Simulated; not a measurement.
# Zn2Te4In2, PBE0: a self-consistent calculation at fixed positions

Program: an electronic-structure code (development build), plane waves with its own PAW datasets. The cell is a known structure type with other elements put in, then strained and with its atoms displaced. It was generated, and needn't be a real material.

## Input

Lengths are in Å, energies in eV and positions fractional. Keys for the starting density, mixing and convergence are left out.

```yaml
crystal:
  lattice:
    - [-4.146339, 4.139043, 3.535408]
    - [4.152259, -4.196192, 3.609823]
    - [4.129616, 4.17947, -3.602838]
  atoms:
    - { symbol: Zn, position: [0.212177, 0.252407, 0.975767] }
    - { symbol: Zn, position: [0.735707, 0.745595, 0.997125] }
    - { symbol: Te, position: [0.680097, 0.181306, 0.844248] }
    - { symbol: Te, position: [0.154385, 0.29243, 0.491334] }
    - { symbol: Te, position: [0.312278, 0.792641, 0.113881] }
    - { symbol: Te, position: [0.813016, 0.664246, 0.495866] }
    - { symbol: In, position: [0.756661, 0.268971, 0.509787] }
    - { symbol: In, position: [0.230898, 0.756161, 0.511806] }
kpoints:
  mp_grid: { grid: [2, 2, 2], shift: [0, 0, 0] }
magnetization:
  spin_polarized: false
scf:
  occupations: { method: fermi_dirac, width: 0.0192 }
hamiltonian:
  pseudopotentials: { kind: paw }
  xc: pbe0
basis:
  ecutwfc: 420
```

## Result

The hybrid ran on the mesh above. Its free energy and density were then corrected to a 4×4×3 mesh, by adding the change that a PBE run showed between the two meshes.

- Free energy: -45773.8318 eV per cell, -5721.7290 eV per atom (its zero depends on the PAW datasets)
- Valence electrons: 114
- k-points at the start of the run: 8
- Spin: not polarised

Electrons near each atom are the smooth valence density's integral over a sphere (radii in Å: Zn 1.40, Te 1.40, In 1.40). The spheres may overlap, only waves up to 11 Å⁻¹ are summed, and the values aren't ionic charges.

| Atom | Electrons |
|---|---|
| Zn 1 | 10.71 |
| Zn 2 | 10.71 |
| Te 3 | 14.14 |
| Te 4 | 14.08 |
| Te 5 | 14.02 |
| Te 6 | 14.20 |
| In 7 | 11.57 |
| In 8 | 11.47 |

Long-wave Fourier components of the smooth valence density, as its integral over the cell times exp(-iG·r), in electrons:

| h k l | d, Å | Re | Im |
|---|---|---|---|
| 1 -1 0 | 5.881 | -10.9 | 1.79 |
| 0 0 1 | 5.857 | -9.84 | 4.54 |
| 0 1 -1 | 5.463 | -2.83 | 1.83 |
| 0 1 0 | 5.414 | -2.55 | -0.60 |
| 1 0 -1 | 5.405 | -2.99 | -2.16 |
| 1 0 0 | 5.377 | 5.15 | 1.38 |
| 1 -1 1 | 4.159 | 8.65 | 4.37 |
| 1 -1 -1 | 4.141 | 6.50 | 9.07 |
| 1 1 -1 | 3.572 | 7.36 | 1.67 |
| 1 -2 1 | 3.322 | 27.3 | -3.46 |
| 0 1 -2 | 3.312 | -31.6 | 3.52 |
| 1 -2 0 | 3.306 | -27.1 | 3.80 |
| 1 0 -2 | 3.294 | 28.5 | -4.13 |
| 2 -1 -1 | 3.283 | -23.3 | 1.54 |

This state isn't known to be the ground state.
